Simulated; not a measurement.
# H4I6O2K2, a composed functional: a self-consistent calculation at fixed positions

Program: an electronic-structure code (development build), plane waves with its own PAW datasets. The cell is strained, with displaced atoms. It was generated, and needn't be a real material.

## Input

Lengths are in Å, energies in eV and positions fractional. Keys for the starting density, mixing and convergence are left out.

```yaml
crystal:
  lattice:
    - [4.698275, -0.027359, 0.028129]
    - [-0.05938, 10.04018, 0.031692]
    - [0.373604, 0.025403, 8.624379]
  atoms:
    - { symbol: H, position: [0.377676, 0.792094, 0.372384] }
    - { symbol: H, position: [0.876422, 0.20693, 0.874808] }
    - { symbol: H, position: [0.379024, 0.64838, 0.33592] }
    - { symbol: H, position: [0.884479, 0.352074, 0.835538] }
    - { symbol: I, position: [0.394428, 0.032745, 0.999258] }
    - { symbol: I, position: [0.886387, 0.969746, 0.49723] }
    - { symbol: O, position: [0.391339, 0.734377, 0.288793] }
    - { symbol: O, position: [0.89678, 0.265793, 0.790914] }
    - { symbol: I, position: [0.916736, 0.452533, 0.407609] }
    - { symbol: I, position: [0.432278, 0.541885, 0.905301] }
    - { symbol: K, position: [0.905844, 0.763264, 0.122362] }
    - { symbol: K, position: [0.407541, 0.236394, 0.616918] }
    - { symbol: I, position: [0.167357, 0.246838, 0.206536] }
    - { symbol: I, position: [0.665304, 0.755413, 0.700905] }
kpoints:
  mp_grid: { grid: [4, 2, 2], shift: [0.5, 0.0, 0.0] }
magnetization:
  spin_polarized: false
scf:
  occupations: { method: fermi_dirac }
  lower_state_search: "off"
hamiltonian:
  pseudopotentials: { kind: paw }
  xc: { exchange: pbe, correlation: pbe }
basis:
  ecutwfc: 420
```

## Result

- Free energy: -49358.5170 eV per cell, -3525.6084 eV per atom (its zero depends on the PAW datasets)
- Energy extrapolated to zero smearing: -49358.5169 eV per cell
- Valence electrons: 136
- k-points at the start of the run: 8
- Spin: not polarised

Electrons near each atom are the smooth valence density's integral over a sphere (radii in Å: H 0.66, I 1.40, O 0.95, K 1.40). The spheres may overlap, only waves up to 11 Å⁻¹ are summed, and the values aren't ionic charges.

| Atom | Electrons |
|---|---|
| H 1 | 1.16 |
| H 2 | 1.14 |
| H 3 | 1.09 |
| H 4 | 1.09 |
| I 5 | 15.06 |
| I 6 | 15.07 |
| O 7 | 6.04 |
| O 8 | 6.04 |
| I 9 | 15.07 |
| I 10 | 15.07 |
| K 11 | 7.81 |
| K 12 | 7.81 |
| I 13 | 14.98 |
| I 14 | 14.99 |

Long-wave Fourier components of the smooth valence density, as its integral over the cell times exp(-iG·r), in electrons:

| h k l | d, Å | Re | Im |
|---|---|---|---|
| 0 1 0 | 10.040 | 1.16 | -0.80 |
| 0 0 1 | 8.622 | -0.75 | -0.39 |
| 0 1 1 | 6.562 | -9.68 | -1.31 |
| 0 1 -1 | 6.520 | 9.35 | -0.78 |
| 0 2 0 | 5.020 | -4.72 | 0.78 |
| 1 0 0 | 4.692 | -1.10 | 1.50 |
| 0 2 1 | 4.350 | 5.99 | -19.0 |
| 0 2 -1 | 4.326 | -4.60 | -20.1 |
| 0 0 2 | 4.311 | 5.11 | 4.94 |
| 1 -1 0 | 4.271 | 21.1 | 14.1 |
| 1 1 0 | 4.231 | -20.7 | -14.7 |
| 1 0 1 | 4.210 | -41.1 | -46.9 |
| 1 0 -1 | 4.039 | -6.58 | -1.70 |
| 0 1 2 | 3.970 | 17.0 | -24.0 |

This state isn't known to be the ground state.
